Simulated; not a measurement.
# O3SrHf, a composed functional: a self-consistent calculation at fixed positions

Program: an electronic-structure code (development build), plane waves with its own PAW datasets. The cell is strained, with displaced atoms. It was generated, and needn't be a real material.

## Input

Lengths are in Å, energies in eV and positions fractional. Keys for the starting density, mixing and convergence are left out.

```yaml
crystal:
  lattice:
    - [4.090332, 0.004168, -0.041683]
    - [0.004168, 4.113573, 0.013172]
    - [-0.041683, 0.013172, 4.10387]
  atoms:
    - { symbol: O, position: [0.477848, 0.998104, 0.004315] }
    - { symbol: O, position: [0.021061, 0.487823, 0.988931] }
    - { symbol: O, position: [0.996686, 0.986136, 0.479778] }
    - { symbol: Sr, position: [0.484743, 0.534305, 0.486414] }
    - { symbol: Hf, position: [0.987671, 0.023593, 0.010932] }
kpoints:
  mp_grid: { grid: [5, 5, 5], shift: [0.0, 0.5, 0.0] }
magnetization:
  spin_polarized: false
scf:
  occupations: { method: fermi_dirac, width: 0.0503 }
  lower_state_search: "off"
hamiltonian:
  pseudopotentials: { kind: paw }
  xc: { exchange: r2scan, correlation: pbe }
basis:
  ecutwfc: 500
```

## Result

- Free energy: -21001.6344 eV per cell, -4200.3269 eV per atom (its zero depends on the PAW datasets)
- Energy extrapolated to zero smearing: -21001.6344 eV per cell
- Valence electrons: 54
- k-points at the start of the run: 63
- Spin: not polarised

Electrons near each atom are the smooth valence density's integral over a sphere (radii in Å: O 0.95, Sr 1.40, Hf 1.40). The spheres may overlap, only waves up to 11 Å⁻¹ are summed, and the values aren't ionic charges.

| Atom | Electrons |
|---|---|
| O 1 | 5.82 |
| O 2 | 5.84 |
| O 3 | 5.84 |
| Sr 4 | 7.97 |
| Hf 5 | 24.76 |

Long-wave Fourier components of the smooth valence density, as the integral over the cell of the density times exp(-iG·r), in electrons:

| h k l | d, Å | Re | Im |
|---|---|---|---|
| 0 1 0 | 4.114 | 19.4 | -1.55 |
| 0 0 1 | 4.103 | 19.5 | -2.39 |
| 1 0 0 | 4.090 | 19.4 | -0.37 |
| 1 0 -1 | 2.926 | 16.9 | 1.37 |
| 0 1 1 | 2.914 | 16.7 | -5.97 |
| 1 1 0 | 2.903 | 16.9 | -1.68 |
| 1 -1 0 | 2.897 | 16.4 | 5.25 |
| 0 1 -1 | 2.896 | 16.6 | -2.35 |
| 1 0 1 | 2.868 | 16.8 | -0.51 |
| 1 -1 -1 | 2.388 | -0.43 | 4.72 |
| 1 1 -1 | 2.381 | 0.02 | 0.52 |
| 1 1 1 | 2.359 | -0.08 | -3.31 |
| 1 -1 1 | 2.346 | 0.08 | 0.93 |
| 0 2 0 | 2.057 | 23.8 | -3.55 |

This state isn't known to be the ground state.
